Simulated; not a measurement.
# Ge4Zr4Se4, PBE: a self-consistent calculation at fixed positions

Program: an electronic-structure code (development build), plane waves with its own PAW datasets. The cell is strained, with displaced atoms. It was generated, and needn't be a real material.

## Input

Lengths are in Å, energies in eV and positions fractional. Keys for the starting density, mixing and convergence are left out.

```yaml
crystal:
  lattice:
    - [7.509883, 0.058863, -0.031159]
    - [0.029431, 3.66042, -0.043421]
    - [3.720152, -0.067531, 8.151356]
  atoms:
    - { symbol: Ge, position: [0.012593, 0.965704, 0.015026] }
    - { symbol: Ge, position: [0.489472, 0.028317, 0.000851] }
    - { symbol: Ge, position: [0.22086, 0.489985, 0.016521] }
    - { symbol: Ge, position: [0.797989, 0.494329, 0.988945] }
    - { symbol: Zr, position: [0.352404, 0.507158, 0.24631] }
    - { symbol: Zr, position: [0.877973, 0.4395, 0.22813] }
    - { symbol: Zr, position: [0.412644, 0.003204, 0.697624] }
    - { symbol: Zr, position: [0.864062, 0.983389, 0.734507] }
    - { symbol: Se, position: [0.174411, 0.460742, 0.637782] }
    - { symbol: Se, position: [0.686269, 0.47069, 0.632854] }
    - { symbol: Se, position: [0.044908, 0.997871, 0.396202] }
    - { symbol: Se, position: [0.585009, 0.948392, 0.366133] }
kpoints:
  mp_grid: { grid: [3, 5, 3], shift: [0.0, 0.5, 0.5] }
magnetization:
  spin_polarized: false
scf:
  occupations: { method: fermi_dirac }
  lower_state_search: "off"
hamiltonian:
  pseudopotentials: { kind: paw }
  xc: pbe
basis:
  ecutwfc: 420
```

## Result

- Free energy: -55800.0258 eV per cell, -4650.0022 eV per atom (its zero depends on the PAW datasets)
- Energy extrapolated to zero smearing: -55799.9738 eV per cell
- Valence electrons: 168
- k-points at the start of the run: 23
- Spin: not polarised

Electrons near each atom are the smooth valence density's integral over a sphere (radii in Å: Ge 1.40, Zr 1.40, Se 1.40). The spheres may overlap, only waves up to 11 Å⁻¹ are summed, and the values aren't ionic charges.

| Atom | Electrons |
|---|---|
| Ge 1 | 13.56 |
| Ge 2 | 13.12 |
| Ge 3 | 13.43 |
| Ge 4 | 13.31 |
| Zr 5 | 10.06 |
| Zr 6 | 10.47 |
| Zr 7 | 10.09 |
| Zr 8 | 10.14 |
| Se 9 | 15.17 |
| Se 10 | 15.34 |
| Se 11 | 15.15 |
| Se 12 | 15.18 |

Long-wave Fourier components of the smooth valence density, as its integral over the cell times exp(-iG·r), in electrons:

| h k l | d, Å | Re | Im |
|---|---|---|---|
| 0 0 1 | 8.165 | 7.91 | -0.06 |
| 1 0 0 | 6.843 | 7.84 | 2.95 |
| 1 0 1 | 6.801 | 2.77 | -4.90 |
| 1 0 -1 | 4.424 | 7.36 | -0.83 |
| 1 0 2 | 4.390 | 1.92 | -4.59 |
| 0 0 2 | 4.082 | 13.5 | -12.2 |
| 2 0 1 | 3.755 | 1.73 | 6.06 |
| 0 1 0 | 3.659 | -0.04 | -3.63 |
| 2 0 0 | 3.422 | 3.37 | -6.68 |
| 2 0 2 | 3.401 | 10.2 | 6.71 |
| 0 1 -1 | 3.369 | -9.91 | 7.02 |
| 0 1 1 | 3.310 | -1.70 | -7.84 |
| 1 1 0 | 3.260 | -7.04 | 2.06 |
| 1 1 1 | 3.228 | -5.44 | 0.77 |

This state isn't known to be the ground state.
